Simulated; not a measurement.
# WGe, a composed functional: a self-consistent calculation at fixed positions

Program: an electronic-structure code (development build), plane waves with its own PAW datasets. The cell is a crystal's, with a point defect. It was generated, and needn't be a real material.

## Input

Lengths are in Å, energies in eV and positions fractional. Keys for the starting density, mixing and convergence are left out.

```yaml
crystal:
  lattice:
    - [0.030701, 3.376467, -0.00137]
    - [3.339749, 0.030701, 0.020474]
    - [1.657721, 1.705424, -4.418407]
  atoms:
    - { symbol: W, position: [0.98893, 0.989439, 0.037813] }
    - { symbol: Ge, position: [0.693047, 0.688727, 0.666967] }
kpoints:
  mp_grid: { grid: [6, 6, 4], shift: [0.0, 0.5, 0.5] }
magnetization:
  spin_polarized: false
scf:
  occupations: { method: fermi_dirac }
  lower_state_search: "off"
hamiltonian:
  pseudopotentials: { kind: paw }
  xc: { exchange: { b88: 0.24, pbe: 0.76 }, correlation: lda }
basis:
  ecutwfc: 420
```

## Result

- Free energy: -14810.2143 eV per cell, -7405.1071 eV per atom (its zero depends on the PAW datasets)
- Energy extrapolated to zero smearing: -14810.1587 eV per cell
- Valence electrons: 28
- k-points at the start of the run: 72
- Spin: not polarised

Electrons near each atom are the smooth valence density's integral over a sphere (radii in Å: W 1.40, Ge 1.40). The spheres may overlap, only waves up to 11 Å⁻¹ are summed, and the values aren't ionic charges.

| Atom | Electrons |
|---|---|
| W 1 | 12.00 |
| Ge 2 | 12.81 |

Long-wave Fourier components of the smooth valence density, as its integral over the cell times exp(-iG·r), in electrons:

| h k l | d, Å | Re | Im |
|---|---|---|---|
| 0 0 1 | 4.428 | 4.11 | 7.60 |
| 1 0 1 | 3.156 | 1.24 | -8.95 |
| 1 0 0 | 3.154 | 4.19 | 9.86 |
| 0 1 0 | 3.137 | 3.89 | 9.72 |
| 0 1 1 | 3.112 | 1.36 | -9.05 |
| 1 1 1 | 2.396 | 13.4 | -3.07 |
| 1 -1 0 | 2.353 | 13.5 | -0.21 |
| 0 1 -1 | 2.225 | 12.4 | 0.32 |
| 1 0 2 | 2.223 | 12.2 | -3.20 |
| 1 0 -1 | 2.221 | 12.4 | 0.14 |
| 0 0 2 | 2.214 | 0.36 | -8.75 |
| 0 1 2 | 2.198 | 12.0 | -2.95 |
| 1 1 0 | 2.115 | -1.33 | -4.49 |
| 1 1 2 | 2.100 | 2.36 | 5.91 |

This state isn't known to be the ground state.
